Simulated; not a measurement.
# Fe2F4H2, r2SCAN +U: a self-consistent calculation at fixed positions

Program: an electronic-structure code (development build), plane waves with its own PAW datasets. The cell is a known structure type with other elements put in, at an estimated volume. It was generated, and needn't be a real material.

## Input

Lengths are in Å, energies in eV and positions fractional. Keys for the starting density, mixing and convergence are left out.

```yaml
crystal:
  lattice:
    - [-4.07793197, 0.0, 0.0]
    - [0.0, 0.0, 3.22441116]
    - [0.0, 6.59107563, 1.61220608]
  atoms:
    - { symbol: Fe, position: [0.75, 0.322, 0.356], spin: 4.0 }
    - { symbol: Fe, position: [0.25, 0.678, 0.644], spin: 4.0 }
    - { symbol: F, position: [0.75, 0.718, 0.564] }
    - { symbol: F, position: [0.25, 0.282, 0.436] }
    - { symbol: F, position: [0.75, 0.925, 0.15] }
    - { symbol: F, position: [0.25, 0.075, 0.85] }
    - { symbol: H, position: [0.0, 0.0, 0.0] }
    - { symbol: H, position: [0.5, 0.0, 0.0] }
kpoints:
  mp_grid: { grid: [5, 6, 3], shift: [0.0, 0.0, 0.5] }
magnetization:
  spin_polarized: true
scf:
  occupations: { method: cold, width: 0.012 }
hamiltonian:
  pseudopotentials: { kind: paw }
  xc: r2scan
  hubbard:
    projectors: all-electron-ortho-atomic
    sites: [{ species: Fe, l: d, u_eff: 4.72 }]
basis:
  ecutwfc: 500
```

## Result

- Free energy: -12236.3740 eV per cell, -1529.5467 eV per atom (its zero depends on the PAW datasets)
- Energy extrapolated to zero smearing: -12236.3740 eV per cell
- Valence electrons: 62
- k-points at the start of the run: 46 (the crystal's symmetry wasn't imposed)
- Spin: collinear
- Total spin moment of the cell: about 6.9 μB

Electrons near each atom are the smooth valence density's integral over a sphere (radii in Å: Fe 1.40, F 0.96, H 0.66). The spheres may overlap, only waves up to 11 Å⁻¹ are summed, and the values aren't ionic charges. The spin moments are the program's own, from other spheres that don't overlap.

| Atom | Electrons | Spin moment, μB |
|---|---|---|
| Fe 1 | 15.55 | 2.83 |
| Fe 2 | 15.17 | 3.53 |
| F 3 | 6.80 | 0.07 |
| F 4 | 6.79 | 0.07 |
| F 5 | 6.72 | -0.02 |
| F 6 | 6.74 | 0.00 |
| H 7 | 0.49 | -0.04 |
| H 8 | 0.49 | -0.04 |

Long-wave Fourier components of the smooth valence density, as its integral over the cell times exp(-iG·r), in electrons:

| h k l | d, Å | Re | Im |
|---|---|---|---|
| 0 0 1 | 6.591 | -20.8 | -0.20 |
| 1 0 0 | 4.078 | 0.00 | 0.28 |
| 1 0 1 | 3.468 | 24.0 | -0.14 |
| 1 0 -1 | 3.468 | -24.0 | -0.14 |
| 0 0 2 | 3.296 | -0.06 | 0.32 |
| 0 1 1 | 3.132 | -1.51 | 0.26 |
| 0 1 0 | 3.132 | -1.51 | -0.26 |
| 0 1 2 | 2.600 | 28.5 | -0.07 |
| 0 1 -1 | 2.600 | 28.5 | 0.07 |
| 1 0 2 | 2.563 | -3.68 | -0.04 |
| 1 0 -2 | 2.563 | 3.68 | -0.04 |
| 1 1 1 | 2.484 | -4.47 | -0.06 |
| 1 -1 -1 | 2.484 | 4.37 | -0.11 |
| 1 1 0 | 2.484 | 4.47 | -0.06 |

This state isn't known to be the ground state.
